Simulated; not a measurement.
# Rb4Zr2, r2SCAN: a self-consistent calculation at fixed positions

Program: an electronic-structure code (development build), plane waves with its own PAW datasets. The cell is a known structure type with other elements put in, at an estimated volume. It was generated, and needn't be a real material.

## Input

Lengths are in Å, energies in eV and positions fractional. Keys for the starting density, mixing and convergence are left out.

```yaml
crystal:
  lattice:
    - [3.464982, 5.995468, 0.0]
    - [3.464982, -5.995468, 0.0]
    - [0.0, 0.0, -7.307961]
  atoms:
    - { symbol: Rb, position: [0.6667, 0.3333, 0.75] }
    - { symbol: Rb, position: [0.3333, 0.6667, 0.25] }
    - { symbol: Zr, position: [0.3333, 0.6667, 0.75] }
    - { symbol: Zr, position: [0.6667, 0.3333, 0.25] }
    - { symbol: Rb, position: [0.0, 0.0, 0.0] }
    - { symbol: Rb, position: [0.0, 0.0, 0.5] }
kpoints:
  mp_grid: { grid: [3, 3, 3], shift: [0.0, 0.0, 0.5] }
magnetization:
  spin_polarized: false
scf:
  occupations: { method: fermi_dirac }
  lower_state_search: "off"
hamiltonian:
  pseudopotentials: { kind: paw }
  xc: r2scan
basis:
  ecutwfc: 500
```

## Result

- Free energy: -21492.6396 eV per cell, -3582.1066 eV per atom (its zero depends on the PAW datasets)
- Energy extrapolated to zero smearing: -21492.4044 eV per cell
- Valence electrons: 60
- k-points at the start of the run: 8
- Spin: not polarised

Electrons near each atom are the smooth valence density's integral over a sphere (radii in Å: Rb 1.40, Zr 1.40). The spheres may overlap, only waves up to 11 Å⁻¹ are summed, and the values aren't ionic charges.

| Atom | Electrons |
|---|---|
| Rb 1 | 7.48 |
| Rb 2 | 7.48 |
| Zr 3 | 9.73 |
| Zr 4 | 9.73 |
| Rb 5 | 7.46 |
| Rb 6 | 7.46 |

Long-wave Fourier components of the smooth valence density, as its integral over the cell times exp(-iG·r), in electrons:

| h k l | d, Å | Re | Im |
|---|---|---|---|
| 0 1 0 | 6.000 | -2.77 | 0.00 |
| 1 0 0 | 6.000 | -2.77 | 0.00 |
| 1 -1 0 | 5.995 | -2.79 | 0.00 |
| 0 1 1 | 4.637 | -3.99 | 0.00 |
| 0 1 -1 | 4.637 | 3.99 | 0.00 |
| 1 0 1 | 4.637 | 3.99 | 0.00 |
| 1 0 -1 | 4.637 | -3.99 | 0.00 |
| 1 -1 1 | 4.635 | -3.99 | 0.00 |
| 1 -1 -1 | 4.635 | 3.99 | 0.00 |
| 0 0 2 | 3.654 | -13.6 | 0.00 |
| 1 1 0 | 3.465 | 32.8 | 0.00 |
| 1 -2 0 | 3.462 | 32.8 | 0.00 |
| 2 -1 0 | 3.462 | 32.8 | 0.00 |
| 0 1 2 | 3.121 | 19.2 | 0.00 |

This state isn't known to be the ground state.
